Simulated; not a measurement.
# ReNaS2, a composed functional: a self-consistent calculation at fixed positions

Program: an electronic-structure code (development build), plane waves with its own PAW datasets. The cell is a known structure type with other elements put in, at an estimated volume. It was generated, and needn't be a real material.

## Input

Lengths are in Å, energies in eV and positions fractional. Keys for the starting density, mixing and convergence are left out.

```yaml
crystal:
  lattice:
    - [1.71735749, 2.97454795, 0.0]
    - [-1.71735749, 2.97454795, 0.0]
    - [-1.71735749, 0.99151268, 6.79220061]
  atoms:
    - { symbol: Re, position: [0.0, 0.0, 0.0] }
    - { symbol: Na, position: [0.5, 0.0, 0.5] }
    - { symbol: S, position: [0.274, 0.452, 0.822] }
    - { symbol: S, position: [0.726, 0.548, 0.178] }
kpoints:
  mp_grid: { grid: [6, 6, 3], shift: [0.0, 0.5, 0.5] }
magnetization:
  spin_polarized: false
scf:
  occupations: { method: fermi_dirac, width: 0.0181 }
  lower_state_search: "off"
hamiltonian:
  pseudopotentials: { kind: paw }
  xc: { exchange: { rpbe: 0.15, rpw86: 0.85 }, correlation: lda }
basis:
  ecutwfc: 420
```

## Result

- Free energy: -14389.6580 eV per cell, -3597.4145 eV per atom (its zero depends on the PAW datasets)
- Energy extrapolated to zero smearing: -14389.6540 eV per cell
- Valence electrons: 36
- k-points at the start of the run: 33
- Spin: not polarised

Electrons near each atom are the smooth valence density's integral over a sphere (radii in Å: Re 1.40, Na 1.40, S 1.32). The spheres may overlap, only waves up to 11 Å⁻¹ are summed, and the values aren't ionic charges.

| Atom | Electrons |
|---|---|
| Re 1 | 14.18 |
| Na 2 | 8.27 |
| S 3 | 5.87 |
| S 4 | 5.87 |

Long-wave Fourier components of the smooth valence density, as its integral over the cell times exp(-iG·r), in electrons:

| h k l | d, Å | Re | Im |
|---|---|---|---|
| 0 0 1 | 6.792 | 9.42 | 0.00 |
| 0 0 2 | 3.396 | 12.1 | 0.00 |
| 0 1 1 | 2.943 | 0.81 | 0.00 |
| 1 0 0 | 2.943 | 0.78 | 0.00 |
| 1 1 0 | 2.943 | 0.78 | 0.00 |
| 1 0 -1 | 2.855 | 9.59 | 0.00 |
| 1 1 1 | 2.855 | 9.59 | 0.00 |
| 0 1 0 | 2.855 | 9.60 | 0.00 |
| 0 1 2 | 2.569 | 16.4 | 0.00 |
| 1 0 1 | 2.569 | 16.4 | 0.00 |
| 1 1 -1 | 2.569 | 16.4 | 0.00 |
| 1 0 -2 | 2.403 | -2.01 | 0.00 |
| 1 1 2 | 2.403 | -2.01 | 0.00 |
| 0 1 -1 | 2.403 | -1.98 | 0.00 |

This state isn't known to be the ground state.
